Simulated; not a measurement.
# IrY2, a composed functional: a self-consistent calculation at fixed positions

Program: an electronic-structure code (development build), plane waves with its own PAW datasets. The cell is a known structure type with other elements put in, then strained and with its atoms displaced. It was generated, and needn't be a real material.

## Input

Lengths are in Å, energies in eV and positions fractional. Keys for the starting density, mixing and convergence are left out.

```yaml
crystal:
  lattice:
    - [1.876951, 3.193584, -0.045594]
    - [-1.93765, 3.228628, -0.034454]
    - [0.001831, -2.217084, 6.211919]
  atoms:
    - { symbol: Ir, position: [0.982148, 0.011793, 0.009984], spin: 1.0 }
    - { symbol: "Y", position: [0.255588, 0.263969, 0.772676] }
    - { symbol: "Y", position: [0.747362, 0.716365, 0.234418] }
kpoints:
  mp_grid: { grid: [3, 3, 2], shift: [0, 0, 0] }
magnetization:
  spin_polarized: true
scf:
  occupations: { method: gaussian, width: 0.0349 }
hamiltonian:
  pseudopotentials: { kind: paw }
  xc:
    exchange: pbe
    correlation: pbe
    exx: { coeff: 0.128, omega: 0.304 }
basis:
  ecutwfc: 420
```

## Result

The hybrid ran on the mesh above. Its free energy and density were then corrected to a 6×6×3 mesh, by adding the change that a PBE run showed between the two meshes.

- Free energy: -19636.8797 eV per cell, -6545.6266 eV per atom (its zero depends on the PAW datasets)
- Valence electrons: 39
- k-points at the start of the run: 10
- Spin: collinear
- Total spin moment of the cell: about 0.0 μB

Electrons near each atom are the smooth valence density's integral over a sphere (radii in Å: Ir 1.40, Y 1.40). The spheres may overlap, only waves up to 11 Å⁻¹ are summed, and the values aren't ionic charges. The spin moments are the program's own, from other spheres that don't overlap.

| Atom | Electrons | Spin moment, μB |
|---|---|---|
| Ir 1 | 16.50 | 0.00 |
| Y 2 | 9.14 | 0.01 |
| Y 3 | 9.22 | 0.01 |

Long-wave Fourier components of the smooth valence density, as its integral over the cell times exp(-iG·r), in electrons:

| h k l | d, Å | Re | Im |
|---|---|---|---|
| 0 0 1 | 6.184 | 17.2 | -1.00 |
| 0 1 0 | 3.251 | 9.09 | -0.92 |
| 1 0 0 | 3.194 | 10.3 | 1.23 |
| 1 1 -1 | 3.176 | 11.1 | 1.10 |
| 0 1 -1 | 3.122 | -0.46 | -1.05 |
| 0 0 2 | 3.092 | -0.32 | -0.81 |
| 1 0 -1 | 3.087 | -0.59 | 1.66 |
| 1 1 0 | 3.010 | -0.28 | -0.16 |
| 0 1 1 | 2.683 | 17.6 | -0.87 |
| 1 1 -2 | 2.671 | 17.8 | 2.32 |
| 1 0 1 | 2.641 | 17.6 | 0.16 |
| 0 1 -2 | 2.478 | 7.17 | 0.30 |
| 1 0 -2 | 2.468 | 5.90 | 1.82 |
| 1 1 1 | 2.398 | 5.27 | -0.26 |

This state isn't known to be the ground state.
